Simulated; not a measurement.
# Fe4C4O12, PBE +U: a self-consistent calculation at fixed positions

Program: an electronic-structure code (development build), plane waves with its own PAW datasets. The cell matches entry 9015056 of the Crystallography Open Database, at 1.010 times its volume per atom.

## Input

Lengths are in Å, energies in eV and positions fractional. Keys for the starting density, mixing and convergence are left out.

```yaml
crystal:
  lattice:
    - [0.0, 2.52245215, 8.38690559]
    - [-2.18450801, -1.26122607, 8.38690559]
    - [2.18450801, -1.26122607, 8.38690559]
  atoms:
    - { symbol: Fe, position: [0.0, 0.0, 0.0] }
    - { symbol: Fe, position: [0.5, 0.5, 0.5] }
    - { symbol: Fe, position: [0.25, 0.25, 0.25] }
    - { symbol: Fe, position: [0.75, 0.75, 0.75] }
    - { symbol: C, position: [0.125, 0.125, 0.125] }
    - { symbol: C, position: [0.625, 0.625, 0.625] }
    - { symbol: C, position: [0.375, 0.375, 0.375] }
    - { symbol: C, position: [0.875, 0.875, 0.875] }
    - { symbol: O, position: [0.125, 0.8352, 0.4148] }
    - { symbol: O, position: [0.625, 0.3352, 0.9148] }
    - { symbol: O, position: [0.4148, 0.125, 0.8352] }
    - { symbol: O, position: [0.9148, 0.625, 0.3352] }
    - { symbol: O, position: [0.3352, 0.9148, 0.625] }
    - { symbol: O, position: [0.8352, 0.4148, 0.125] }
    - { symbol: O, position: [0.375, 0.6648, 0.0852] }
    - { symbol: O, position: [0.875, 0.1648, 0.5852] }
    - { symbol: O, position: [0.0852, 0.375, 0.6648] }
    - { symbol: O, position: [0.5852, 0.875, 0.1648] }
    - { symbol: O, position: [0.1648, 0.5852, 0.875] }
    - { symbol: O, position: [0.6648, 0.0852, 0.375] }
kpoints:
  mp_grid: { grid: [5, 5, 5], shift: [0.0, 0.0, 0.0] }
magnetization:
  spin_polarized: true
scf:
  occupations: { method: fermi_dirac }
hamiltonian:
  pseudopotentials: { kind: paw }
  xc: pbe
  hubbard:
    projectors: all-electron-ortho-atomic
    sites: [{ species: Fe, l: d, u_eff: 5.54 }]
basis:
  ecutwfc: 420
```

## Result

- Free energy: -25712.5791 eV per cell, -1285.6290 eV per atom (its zero depends on the PAW datasets)
- Energy extrapolated to zero smearing: -25712.5791 eV per cell
- Valence electrons: 152
- k-points at the start of the run: 19
- Spin: collinear, with every site's spin moment under 0.01 μB

Electrons near each atom are the smooth valence density's integral over a sphere (radii in Å: Fe 1.40, C 1.06, O 0.95). The spheres may overlap, only waves up to 11 Å⁻¹ are summed, and the values aren't ionic charges.

| Atom | Electrons |
|---|---|
| Fe 1 | 17.44 |
| Fe 2 | 17.44 |
| Fe 3 | 17.44 |
| Fe 4 | 17.44 |
| C 5 | 6.25 |
| C 6 | 6.25 |
| C 7 | 6.25 |
| C 8 | 6.25 |
| O 9 | 6.15 |
| O 10 | 6.15 |
| O 11 | 6.15 |
| O 12 | 6.15 |
| O 13 | 6.15 |
| O 14 | 6.15 |
| O 15 | 6.15 |
| O 16 | 6.15 |
| O 17 | 6.15 |
| O 18 | 6.15 |
| O 19 | 6.15 |
| O 20 | 6.15 |

Long-wave Fourier components of the smooth valence density, as its integral over the cell times exp(-iG·r), in electrons:

| h k l | d, Å | Re | Im |
|---|---|---|---|
| 1 1 2 | 3.242 | 29.5 | 0.00 |
| 1 2 1 | 3.242 | 29.5 | 0.00 |
| 2 1 1 | 3.242 | 29.5 | 0.00 |
| 2 3 3 | 2.419 | 53.6 | 0.00 |
| 3 2 3 | 2.419 | 53.6 | 0.00 |
| 3 3 2 | 2.419 | 53.6 | 0.00 |
| 0 1 -1 | 2.184 | 23.2 | 0.00 |
| 1 -1 0 | 2.184 | 23.2 | 0.00 |
| 1 0 -1 | 2.184 | 23.2 | 0.00 |
| 4 4 4 | 2.097 | -8.49 | 0.00 |
| 1 2 3 | 1.937 | 28.2 | 0.00 |
| 2 1 3 | 1.937 | -28.2 | 0.00 |
| 1 3 2 | 1.937 | -28.2 | 0.00 |
| 3 1 2 | 1.937 | 28.2 | 0.00 |

This state isn't known to be the ground state.
